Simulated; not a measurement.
# Pt4Sc2, a composed functional: a self-consistent calculation at fixed positions

Program: an electronic-structure code (development build), plane waves with its own PAW datasets. The cell is disordered. It was generated, and needn't be a real material.

## Input

Lengths are in Å, energies in eV and positions fractional. Keys for the starting density, mixing and convergence are left out.

```yaml
crystal:
  lattice:
    - [4.937369, -0.938577, -0.375821]
    - [-0.502282, 4.523455, 0.72966]
    - [-0.319889, -0.021751, 5.345936]
  atoms:
    - { symbol: Pt, position: [0.393046, 0.275725, 0.746997] }
    - { symbol: Pt, position: [0.254296, 0.698686, 0.916448] }
    - { symbol: Pt, position: [0.547208, 0.370001, 0.213103] }
    - { symbol: Pt, position: [0.08235, 0.612601, 0.380217] }
    - { symbol: Sc, position: [0.654753, 0.851804, 0.500884] }
    - { symbol: Sc, position: [0.912577, 0.041677, 0.006582] }
kpoints:
  mp_grid: { grid: [4, 4, 4], shift: [0.5, 0.0, 0.0] }
magnetization:
  spin_polarized: false
scf:
  occupations: { method: fermi_dirac }
  lower_state_search: "off"
hamiltonian:
  pseudopotentials: { kind: paw }
  xc: { exchange: r2scan, correlation: pbesol }
basis:
  ecutwfc: 500
```

## Result

- Free energy: -54492.6608 eV per cell, -9082.1101 eV per atom (its zero depends on the PAW datasets)
- Energy extrapolated to zero smearing: -54492.5940 eV per cell
- Valence electrons: 94
- k-points at the start of the run: 32
- Spin: not polarised

Electrons near each atom are the smooth valence density's integral over a sphere (radii in Å: Pt 1.40, Sc 1.40). The spheres may overlap, only waves up to 11 Å⁻¹ are summed, and the values aren't ionic charges.

| Atom | Electrons |
|---|---|
| Pt 1 | 17.12 |
| Pt 2 | 17.14 |
| Pt 3 | 17.07 |
| Pt 4 | 16.99 |
| Sc 5 | 9.52 |
| Sc 6 | 9.43 |

Long-wave Fourier components of the smooth valence density, as its integral over the cell times exp(-iG·r), in electrons:

| h k l | d, Å | Re | Im |
|---|---|---|---|
| 0 0 1 | 5.265 | 5.19 | -2.74 |
| 1 0 0 | 4.787 | -10.7 | -15.4 |
| 0 1 0 | 4.359 | -14.5 | 2.76 |
| 1 -1 0 | 3.812 | -2.20 | -6.29 |
| 1 0 -1 | 3.710 | -14.6 | -1.48 |
| 0 1 1 | 3.591 | 7.27 | 5.42 |
| 1 -1 -1 | 3.396 | 8.27 | -4.58 |
| 1 0 1 | 3.394 | 12.5 | -13.1 |
| 0 1 -1 | 3.165 | 1.07 | -14.3 |
| 1 -1 1 | 2.850 | -3.04 | 6.28 |
| 1 1 0 | 2.843 | 10.1 | 28.6 |
| 0 0 2 | 2.632 | -1.52 | 12.7 |
| 1 1 1 | 2.534 | 23.3 | -7.63 |
| 1 1 -1 | 2.470 | 20.4 | 4.04 |

This state isn't known to be the ground state.
